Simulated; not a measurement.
# Ni5Os, a composed functional: a self-consistent calculation at fixed positions

Program: an electronic-structure code (development build), plane waves with its own PAW datasets. The cell is a known structure type with other elements put in, then strained and with its atoms displaced. It was generated, and needn't be a real material.

## Input

Lengths are in Å, energies in eV and positions fractional. Keys for the starting density, mixing and convergence are left out.

```yaml
crystal:
  lattice:
    - [4.675763, -0.005302, -0.028187]
    - [-2.342474, 3.960914, 0.014354]
    - [-0.023086, 0.000247, 3.701358]
  atoms:
    - { symbol: Ni, position: [0.499694, 0.017478, 0.465077] }
    - { symbol: Ni, position: [0.504739, 0.511311, 0.500513] }
    - { symbol: Ni, position: [0.012799, 0.465372, 0.545785] }
    - { symbol: Os, position: [0.996877, 0.999631, 0.037745] }
    - { symbol: Ni, position: [0.315872, 0.623798, 0.948606] }
    - { symbol: Ni, position: [0.735416, 0.333911, 3.7e-05] }
kpoints:
  mp_grid: { grid: [5, 5, 5], shift: [0.5, 0.0, 0.0] }
magnetization:
  spin_polarized: false
scf:
  occupations: { method: fermi_dirac }
  lower_state_search: "off"
hamiltonian:
  pseudopotentials: { kind: paw }
  xc: { exchange: r2scan, correlation: pbesol }
basis:
  ecutwfc: 500
```

## Result

- Free energy: -40653.8859 eV per cell, -6775.6476 eV per atom (its zero depends on the PAW datasets)
- Energy extrapolated to zero smearing: -40653.6775 eV per cell
- Valence electrons: 106
- k-points at the start of the run: 63
- Spin: not polarised

Electrons near each atom are the smooth valence density's integral over a sphere (radii in Å: Ni 1.38, Os 1.40). The spheres may overlap, only waves up to 11 Å⁻¹ are summed, and the values aren't ionic charges.

| Atom | Electrons |
|---|---|
| Ni 1 | 18.22 |
| Ni 2 | 18.31 |
| Ni 3 | 18.97 |
| Os 4 | 14.62 |
| Ni 5 | 18.79 |
| Ni 6 | 18.57 |

Long-wave Fourier components of the smooth valence density, as its integral over the cell times exp(-iG·r), in electrons:

| h k l | d, Å | Re | Im |
|---|---|---|---|
| 1 -1 0 | 4.030 | -20.9 | 9.04 |
| 1 0 0 | 4.022 | -11.3 | 0.66 |
| 0 1 0 | 3.958 | -21.9 | -6.33 |
| 0 0 1 | 3.701 | -4.13 | 3.19 |
| 1 -1 -1 | 2.740 | 9.73 | 5.44 |
| 1 0 -1 | 2.738 | 10.9 | -0.43 |
| 1 -1 1 | 2.712 | -0.79 | -2.68 |
| 1 0 1 | 2.709 | 19.0 | 5.35 |
| 0 1 1 | 2.704 | 2.64 | -10.7 |
| 0 1 -1 | 2.703 | 7.44 | 11.8 |
| 2 -1 0 | 2.338 | 15.0 | -3.74 |
| 1 -2 0 | 2.300 | 14.8 | -19.2 |
| 1 1 0 | 2.296 | 16.3 | -1.95 |
| 2 -2 0 | 2.015 | 30.2 | 0.46 |

This state isn't known to be the ground state.
